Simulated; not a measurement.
# Pb6Ho, PBE: a self-consistent calculation at fixed positions

Program: an electronic-structure code (development build), plane waves with its own PAW datasets. The cell is a crystal's, with a point defect. It was generated, and needn't be a real material.

## Input

Lengths are in Å, energies in eV and positions fractional. Keys for the starting density, mixing and convergence are left out.

```yaml
crystal:
  lattice:
    - [8.920518, -0.191214, -0.01135]
    - [-0.095607, 4.723166, -0.050247]
    - [-0.005675, -0.050247, 4.69988]
  atoms:
    - { symbol: Pb, position: [0.984758, 0.467432, 0.511848] }
    - { symbol: Pb, position: [0.500045, 0.498162, 0.463661] }
    - { symbol: Pb, position: [0.235446, 0.994212, 0.50984] }
    - { symbol: Pb, position: [0.756186, 0.017791, 0.484775] }
    - { symbol: Pb, position: [0.275121, 0.496776, 0.970286] }
    - { symbol: Pb, position: [0.769756, 0.470393, 0.016832] }
    - { symbol: Ho, position: [0.005241, 0.012007, 0.013692], spin: 4.0 }
kpoints:
  mp_grid: { grid: [2, 4, 4], shift: [0.0, 0.5, 0.5] }
magnetization:
  spin_polarized: true
scf:
  occupations: { method: cold, width: 0.0998 }
hamiltonian:
  pseudopotentials: { kind: paw }
  xc: pbe
basis:
  ecutwfc: 420
```

## Result

- Free energy: -82757.1204 eV per cell, -11822.4458 eV per atom (its zero depends on the PAW datasets)
- Energy extrapolated to zero smearing: -82757.1174 eV per cell
- Valence electrons: 105
- k-points at the start of the run: 16
- Spin: collinear
- Total spin moment of the cell: about 3.4 μB

Electrons near each atom are the smooth valence density's integral over a sphere (radii in Å: Pb 1.40, Ho 1.40). The spheres may overlap, only waves up to 11 Å⁻¹ are summed, and the values aren't ionic charges. The spin moments are the program's own, from other spheres that don't overlap.

| Atom | Electrons | Spin moment, μB |
|---|---|---|
| Pb 1 | 12.23 | -0.01 |
| Pb 2 | 12.03 | 0.00 |
| Pb 3 | 12.11 | -0.01 |
| Pb 4 | 12.14 | -0.01 |
| Pb 5 | 12.07 | -0.01 |
| Pb 6 | 12.16 | 0.00 |
| Ho 7 | 19.00 | 3.47 |

Long-wave Fourier components of the smooth valence density, as its integral over the cell times exp(-iG·r), in electrons:

| h k l | d, Å | Re | Im |
|---|---|---|---|
| 1 0 0 | 8.915 | 20.9 | 0.69 |
| 0 1 0 | 4.719 | -3.70 | -6.52 |
| 0 0 1 | 4.699 | -3.90 | -2.57 |
| 2 0 0 | 4.457 | -3.01 | 5.44 |
| 1 -1 0 | 4.245 | 14.9 | 1.98 |
| 1 0 -1 | 4.162 | 10.1 | -2.44 |
| 1 0 1 | 4.152 | 18.5 | -0.17 |
| 1 1 0 | 4.101 | 21.0 | -4.66 |
| 0 1 -1 | 3.366 | -2.00 | 0.53 |
| 2 -1 0 | 3.310 | -3.24 | -7.27 |
| 0 1 1 | 3.295 | -2.34 | -1.31 |
| 2 0 -1 | 3.239 | -0.79 | 5.59 |
| 2 0 1 | 3.229 | -1.34 | 0.06 |
| 1 -1 1 | 3.178 | 12.2 | -2.96 |

This state isn't known to be the ground state. An open f shell has many self-consistent states, and a run often ends in a higher one.
